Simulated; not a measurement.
# Yb2Pt4, PBE: a self-consistent calculation at fixed positions

Program: an electronic-structure code (development build), plane waves with its own PAW datasets. The cell is strained, with displaced atoms. It was generated, and needn't be a real material.

## Input

Lengths are in Å, energies in eV and positions fractional. Keys for the starting density, mixing and convergence are left out.

```yaml
crystal:
  lattice:
    - [-0.032827, 3.799428, 3.892788]
    - [3.921025, -0.040397, 3.900359]
    - [3.754369, 3.640343, 0.126258]
  atoms:
    - { symbol: Yb, position: [0.008216, 0.982801, 0.045244] }
    - { symbol: Yb, position: [0.255049, 0.23243, 0.2575] }
    - { symbol: Pt, position: [0.637891, 0.597545, 0.655016] }
    - { symbol: Pt, position: [0.149786, 0.580985, 0.618286] }
    - { symbol: Pt, position: [0.665737, 0.659678, 0.059922] }
    - { symbol: Pt, position: [0.628164, 0.120901, 0.662526] }
kpoints:
  mp_grid: { grid: [4, 4, 4], shift: [0.5, 0.5, 0.5] }
magnetization:
  spin_polarized: true
scf:
  occupations: { method: gaussian, width: 0.0827 }
hamiltonian:
  pseudopotentials: { kind: paw }
  xc: pbe
basis:
  ecutwfc: 420
```

## Result

- Free energy: -77685.8858 eV per cell, -12947.6476 eV per atom (its zero depends on the PAW datasets)
- Energy extrapolated to zero smearing: -77685.8725 eV per cell
- Valence electrons: 120
- k-points at the start of the run: 32
- Spin: collinear, with every site's spin moment under 0.01 μB

Electrons near each atom are the smooth valence density's integral over a sphere (radii in Å: Yb 1.40, Pt 1.40). The spheres may overlap, only waves up to 11 Å⁻¹ are summed, and the values aren't ionic charges.

| Atom | Electrons |
|---|---|
| Yb 1 | 22.14 |
| Yb 2 | 22.12 |
| Pt 3 | 17.20 |
| Pt 4 | 17.18 |
| Pt 5 | 17.44 |
| Pt 6 | 17.32 |

Long-wave Fourier components of the smooth valence density, as the integral over the cell of the density times exp(-iG·r), in electrons:

| h k l | d, Å | Re | Im |
|---|---|---|---|
| 0 1 0 | 4.476 | 0.43 | -0.22 |
| 1 0 0 | 4.469 | 1.26 | 1.06 |
| 1 1 1 | 4.414 | -1.39 | -4.04 |
| 0 0 1 | 4.223 | 5.32 | 2.70 |
| 0 1 1 | 3.848 | 3.94 | -4.34 |
| 1 1 0 | 3.830 | -6.39 | 1.01 |
| 1 0 1 | 3.735 | -8.17 | -3.98 |
| 1 2 1 | 2.765 | 29.8 | 3.08 |
| 1 -1 0 | 2.755 | 31.3 | -2.89 |
| 2 1 1 | 2.719 | 29.5 | -8.11 |
| 1 0 -1 | 2.667 | 31.9 | 14.7 |
| 0 1 -1 | 2.631 | 30.0 | 16.8 |
| 1 1 2 | 2.611 | 27.7 | -10.4 |
| 0 2 1 | 2.365 | 18.8 | 26.6 |

This state isn't known to be the ground state.
